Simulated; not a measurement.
# KSi2Al2, ωPBEh: a self-consistent calculation at fixed positions

Program: an electronic-structure code (development build), plane waves with its own PAW datasets. The cell is a known structure type with other elements put in, then strained and with its atoms displaced. It was generated, and needn't be a real material.

## Input

Lengths are in Å, energies in eV and positions fractional. Keys for the starting density, mixing and convergence are left out.

```yaml
crystal:
  lattice:
    - [2.140702, 3.688891, 0.034613]
    - [-2.137894, 3.68727, 0.006917]
    - [0.048085, 0.041629, 7.345638]
  atoms:
    - { symbol: K, position: [0.977889, 0.996858, 0.017339] }
    - { symbol: Si, position: [0.369992, 0.329878, 0.265425] }
    - { symbol: Si, position: [0.649076, 0.663666, 0.740075] }
    - { symbol: Al, position: [0.317104, 0.34089, 0.626796] }
    - { symbol: Al, position: [0.638722, 0.666838, 0.382464] }
kpoints:
  mp_grid: { grid: [3, 3, 2], shift: [0, 0, 0] }
magnetization:
  spin_polarized: false
scf:
  occupations: { method: fermi_dirac, width: 0.0347 }
hamiltonian:
  pseudopotentials: { kind: paw }
  xc: wpbeh
basis:
  ecutwfc: 420
```

## Result

The hybrid ran on the mesh above. Its free energy and density were then corrected to a 5×5×3 mesh, by adding the change that a PBE run showed between the two meshes.

- Free energy: -3889.0419 eV per cell, -777.8084 eV per atom (its zero depends on the PAW datasets)
- Valence electrons: 23
- k-points at the start of the run: 10
- Spin: not polarised

Electrons near each atom are the smooth valence density's integral over a sphere (radii in Å: K 1.40, Si 1.40, Al 1.40). The spheres may overlap, only waves up to 11 Å⁻¹ are summed, and the values aren't ionic charges.

| Atom | Electrons |
|---|---|
| K 1 | 7.94 |
| Si 2 | 3.28 |
| Si 3 | 3.24 |
| Al 4 | 2.00 |
| Al 5 | 2.04 |

Long-wave Fourier components of the smooth valence density, as its integral over the cell times exp(-iG·r), in electrons:

| h k l | d, Å | Re | Im |
|---|---|---|---|
| 0 0 1 | 7.345 | 4.11 | -0.75 |
| 1 0 0 | 3.702 | 2.56 | 0.82 |
| 0 1 0 | 3.700 | 3.13 | 0.10 |
| 1 1 0 | 3.688 | 3.78 | 0.90 |
| 0 0 2 | 3.672 | 2.42 | -1.17 |
| 1 0 1 | 3.328 | 4.84 | 0.48 |
| 0 1 -1 | 3.312 | 7.72 | 0.79 |
| 1 1 1 | 3.311 | 7.76 | 0.07 |
| 0 1 1 | 3.297 | 4.46 | -0.57 |
| 1 0 -1 | 3.284 | 7.31 | 1.15 |
| 1 1 -1 | 3.281 | 3.99 | 1.67 |
| 1 0 2 | 2.630 | 5.06 | -0.48 |
| 1 1 2 | 2.617 | 4.87 | -0.23 |
| 0 1 -2 | 2.614 | 5.00 | 1.07 |

This state isn't known to be the ground state.
